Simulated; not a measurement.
# Pt4Y2, r2SCAN: a self-consistent calculation at fixed positions

Program: an electronic-structure code (development build), plane waves with its own PAW datasets. The cell matches entry 1537869 of the Crystallography Open Database, at 0.988 times its volume per atom.

## Input

Lengths are in Å, energies in eV and positions fractional. Keys for the starting density, mixing and convergence are left out.

```yaml
crystal:
  lattice:
    - [0.0, 3.787944, 3.787944]
    - [3.787944, 0.0, 3.787944]
    - [3.787944, 3.787944, 0.0]
  atoms:
    - { symbol: Pt, position: [0.625, 0.625, 0.625] }
    - { symbol: Pt, position: [0.125, 0.625, 0.625] }
    - { symbol: Pt, position: [0.625, 0.625, 0.125] }
    - { symbol: Pt, position: [0.625, 0.125, 0.625] }
    - { symbol: "Y", position: [0.0, 0.0, 0.0] }
    - { symbol: "Y", position: [0.25, 0.25, 0.25] }
kpoints:
  mp_grid: { grid: [4, 4, 4], shift: [0.0, 0.0, 0.0] }
magnetization:
  spin_polarized: false
scf:
  occupations: { method: fermi_dirac }
  lower_state_search: "off"
hamiltonian:
  pseudopotentials: { kind: paw }
  xc: r2scan
basis:
  ecutwfc: 500
```

## Result

- Free energy: -57873.7464 eV per cell, -9645.6244 eV per atom (its zero depends on the PAW datasets)
- Energy extrapolated to zero smearing: -57873.6962 eV per cell
- Valence electrons: 94
- k-points at the start of the run: 8
- Spin: not polarised

Electrons near each atom are the smooth valence density's integral over a sphere (radii in Å: Pt 1.40, Y 1.40). The spheres may overlap, only waves up to 11 Å⁻¹ are summed, and the values aren't ionic charges.

| Atom | Electrons |
|---|---|
| Pt 1 | 17.23 |
| Pt 2 | 17.23 |
| Pt 3 | 17.23 |
| Pt 4 | 17.23 |
| Y 5 | 8.89 |
| Y 6 | 8.89 |

Long-wave Fourier components of the smooth valence density, as its integral over the cell times exp(-iG·r), in electrons:

| h k l | d, Å | Re | Im |
|---|---|---|---|
| 0 1 0 | 4.374 | -12.6 | 12.6 |
| 1 0 0 | 4.374 | -12.6 | 12.6 |
| 0 0 1 | 4.374 | -12.6 | 12.6 |
| 1 1 1 | 4.374 | -12.6 | -12.6 |
| 0 1 -1 | 2.679 | 8.92 | 0.00 |
| 1 0 -1 | 2.679 | 8.92 | 0.00 |
| 1 2 1 | 2.679 | 8.92 | 0.00 |
| 1 -1 0 | 2.679 | 8.92 | 0.00 |
| 2 1 1 | 2.679 | 8.92 | 0.00 |
| 1 1 2 | 2.679 | 8.92 | 0.00 |
| 0 2 1 | 2.284 | 14.8 | 14.8 |
| 1 1 -1 | 2.284 | 14.8 | -14.8 |
| 1 2 0 | 2.284 | 14.8 | 14.8 |
| 1 -1 1 | 2.284 | 14.8 | -14.8 |

This state isn't known to be the ground state.
